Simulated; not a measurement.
# K2La2O4, r2SCAN: a self-consistent calculation at fixed positions

Program: an electronic-structure code (development build), plane waves with its own PAW datasets. The cell is a known structure type with other elements put in, at an estimated volume, with no exact symmetry. It was generated, and needn't be a real material.

## Input

Lengths are in Å, energies in eV and positions fractional. Keys for the starting density, mixing and convergence are left out.

```yaml
crystal:
  lattice:
    - [5.39472883, 3.14531228, -0.06762704]
    - [-1.80725915, 3.16092973, 0.04641613]
    - [1.70212831, 1.08328806, 6.14416748]
  atoms:
    - { symbol: K, position: [0.007645, 0.984887, 0.991686] }
    - { symbol: K, position: [0.505486, 0.477969, 0.978327] }
    - { symbol: La, position: [0.97991, 0.51729, 0.505337] }
    - { symbol: La, position: [0.52059, 0.990091, 0.510002] }
    - { symbol: O, position: [0.262471, 0.56294, 0.681149] }
    - { symbol: O, position: [0.760509, 0.016444, 0.725377] }
    - { symbol: O, position: [0.219051, 0.953271, 0.291738] }
    - { symbol: O, position: [0.727267, 0.515918, 0.280752] }
kpoints:
  mp_grid: { grid: [3, 5, 3], shift: [0.5, 0.5, 0.0] }
magnetization:
  spin_polarized: false
scf:
  occupations: { method: fermi_dirac }
  lower_state_search: "off"
hamiltonian:
  pseudopotentials: { kind: paw }
  xc: r2scan
basis:
  ecutwfc: 500
```

## Result

- Free energy: -17900.0168 eV per cell, -2237.5021 eV per atom (its zero depends on the PAW datasets)
- Energy extrapolated to zero smearing: -17900.0168 eV per cell
- Valence electrons: 64
- k-points at the start of the run: 23
- Spin: not polarised

Electrons near each atom are the smooth valence density's integral over a sphere (radii in Å: K 1.40, La 1.40, O 0.95). The spheres may overlap, only waves up to 11 Å⁻¹ are summed, and the values aren't ionic charges.

| Atom | Electrons |
|---|---|
| K 1 | 7.92 |
| K 2 | 7.92 |
| La 3 | 8.34 |
| La 4 | 8.35 |
| O 5 | 5.70 |
| O 6 | 5.72 |
| O 7 | 5.64 |
| O 8 | 5.68 |

Long-wave Fourier components of the smooth valence density, as the integral over the cell of the density times exp(-iG·r), in electrons:

| h k l | d, Å | Re | Im |
|---|---|---|---|
| 0 0 1 | 6.164 | -7.47 | 1.84 |
| 1 0 0 | 5.955 | 0.24 | 1.98 |
| 1 0 1 | 5.123 | -0.42 | -1.19 |
| 1 0 -1 | 3.755 | 0.44 | 1.14 |
| 0 1 0 | 3.640 | 0.24 | 4.14 |
| 0 1 1 | 3.170 | 1.59 | -1.47 |
| 1 0 2 | 3.152 | -1.56 | -0.92 |
| 1 1 0 | 3.106 | 7.30 | 0.98 |
| 1 -1 0 | 3.105 | 0.98 | -1.88 |
| 0 1 -1 | 3.100 | 0.24 | -2.73 |
| 0 0 2 | 3.082 | 2.66 | 0.20 |
| 2 0 1 | 3.067 | 2.62 | 0.64 |
| 1 1 1 | 2.998 | -0.28 | 1.04 |
| 2 0 0 | 2.977 | 0.01 | -2.57 |

This state isn't known to be the ground state.
